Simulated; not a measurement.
# Sb2HfSe2, r2SCAN: a self-consistent calculation at fixed positions

Program: an electronic-structure code (development build), plane waves with its own PAW datasets. The cell is a crystal's, with a point defect. It was generated, and needn't be a real material.

## Input

Lengths are in Å, energies in eV and positions fractional. Keys for the starting density, mixing and convergence are left out.

```yaml
crystal:
  lattice:
    - [3.866768, 0.021554, 0.022133]
    - [0.021554, 3.937121, -0.08364]
    - [0.049423, -0.186773, 8.607619]
  atoms:
    - { symbol: Sb, position: [0.02538, 0.005578, 0.004956] }
    - { symbol: Sb, position: [0.508055, 0.48139, 0.989698] }
    - { symbol: Hf, position: [0.023237, 0.478383, 0.262242] }
    - { symbol: Se, position: [0.025587, 0.519674, 0.618597] }
    - { symbol: Se, position: [0.480532, 0.996792, 0.375574] }
kpoints:
  mp_grid: { grid: [5, 5, 2], shift: [0.0, 0.0, 0.0] }
magnetization:
  spin_polarized: false
scf:
  occupations: { method: fermi_dirac }
  lower_state_search: "off"
hamiltonian:
  pseudopotentials: { kind: paw }
  xc: r2scan
basis:
  ecutwfc: 500
```

## Result

- Free energy: -39687.6246 eV per cell, -7937.5249 eV per atom (its zero depends on the PAW datasets)
- Energy extrapolated to zero smearing: -39687.5456 eV per cell
- Valence electrons: 88
- k-points at the start of the run: 26
- Spin: not polarised

Electrons near each atom are the smooth valence density's integral over a sphere (radii in Å: Sb 1.40, Hf 1.40, Se 1.40). The spheres may overlap, only waves up to 11 Å⁻¹ are summed, and the values aren't ionic charges.

| Atom | Electrons |
|---|---|
| Sb 1 | 13.38 |
| Sb 2 | 13.33 |
| Hf 3 | 23.79 |
| Se 4 | 14.65 |
| Se 5 | 14.97 |

Long-wave Fourier components of the smooth valence density, as its integral over the cell times exp(-iG·r), in electrons:

| h k l | d, Å | Re | Im |
|---|---|---|---|
| 0 0 1 | 8.601 | 3.80 | -24.2 |
| 0 0 2 | 4.301 | 2.82 | 3.78 |
| 0 1 0 | 3.934 | -19.6 | -2.58 |
| 1 0 0 | 3.866 | 19.4 | -7.59 |
| 0 1 -1 | 3.637 | 5.13 | -4.07 |
| 1 0 1 | 3.542 | -4.35 | -1.85 |
| 0 1 1 | 3.521 | -1.66 | -1.17 |
| 1 0 -1 | 3.511 | 0.89 | 4.94 |
| 0 1 -2 | 2.967 | 14.6 | -16.1 |
| 1 0 2 | 2.892 | -15.8 | -18.6 |
| 0 0 3 | 2.867 | 34.3 | 17.9 |
| 1 0 -2 | 2.858 | -15.4 | 21.3 |
| 0 1 2 | 2.842 | 17.1 | 17.8 |
| 1 1 0 | 2.773 | -20.0 | 0.52 |

This state isn't known to be the ground state.
